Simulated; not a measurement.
# PdCoO2, HSE06: a self-consistent calculation at fixed positions

Program: an electronic-structure code (development build), plane waves with its own PAW datasets. The cell is strained, with displaced atoms. It was generated, and needn't be a real material.

## Input

Lengths are in Å, energies in eV and positions fractional. Keys for the starting density, mixing and convergence are left out.

```yaml
crystal:
  lattice:
    - [1.399235, 2.439391, 0.007659]
    - [-1.41265, 2.447136, 0.010461]
    - [-0.001398, -1.606926, 5.903994]
  atoms:
    - { symbol: Pd, position: [0.014, 0.942573, 0.024337], spin: 1.0 }
    - { symbol: Co, position: [0.517687, 0.501913, 0.511235], spin: 3.0 }
    - { symbol: O, position: [0.142244, 0.05455, 0.348813] }
    - { symbol: O, position: [0.884317, 0.920266, 0.673327] }
kpoints:
  mp_grid: { grid: [7, 7, 3], shift: [0, 0, 0] }
magnetization:
  spin_polarized: true
scf:
  occupations: { method: methfessel_paxton, width: 0.2484 }
hamiltonian:
  pseudopotentials: { kind: paw }
  xc: hse06
basis:
  ecutwfc: 420
```

## Result

- Free energy: -13232.5455 eV per cell, -3308.1364 eV per atom (its zero depends on the PAW datasets)
- Energy extrapolated to zero smearing: -13232.5465 eV per cell
- Valence electrons: 47
- k-points at the start of the run: 74
- Spin: collinear
- Total spin moment of the cell: about 0.2 μB

Electrons near each atom are the smooth valence density's integral over a sphere (radii in Å: Pd 1.40, Co 1.39, O 0.95). The spheres may overlap, only waves up to 11 Å⁻¹ are summed, and the values aren't ionic charges. The spin moments are the program's own, from other spheres that don't overlap.

| Atom | Electrons | Spin moment, μB |
|---|---|---|
| Pd 1 | 17.48 | 0.17 |
| Co 2 | 18.24 | 0.00 |
| O 3 | 5.87 | 0.01 |
| O 4 | 5.79 | 0.00 |

Long-wave Fourier components of the smooth valence density, as its integral over the cell times exp(-iG·r), in electrons:

| h k l | d, Å | Re | Im |
|---|---|---|---|
| 0 0 1 | 5.910 | -5.50 | -0.92 |
| 0 0 2 | 2.955 | 19.3 | -4.68 |
| 0 1 0 | 2.422 | 4.62 | 4.00 |
| 1 1 -1 | 2.418 | 2.27 | 4.77 |
| 1 0 0 | 2.409 | 3.54 | -0.04 |
| 1 1 0 | 2.360 | 22.0 | 1.12 |
| 0 1 -1 | 2.352 | 17.8 | 4.98 |
| 1 0 -1 | 2.344 | 21.7 | 0.13 |
| 0 1 1 | 2.144 | 12.6 | 0.77 |
| 1 0 1 | 2.134 | 11.5 | -2.79 |
| 1 1 -2 | 2.133 | 10.4 | 3.74 |
| 1 1 1 | 2.019 | -7.92 | 3.20 |
| 0 1 -2 | 2.007 | -8.20 | 2.38 |
| 1 0 -2 | 2.003 | -8.06 | 1.01 |

This state isn't known to be the ground state. A hybrid can settle in a wrong state on a partly filled d or f shell, so these values are doubtful.
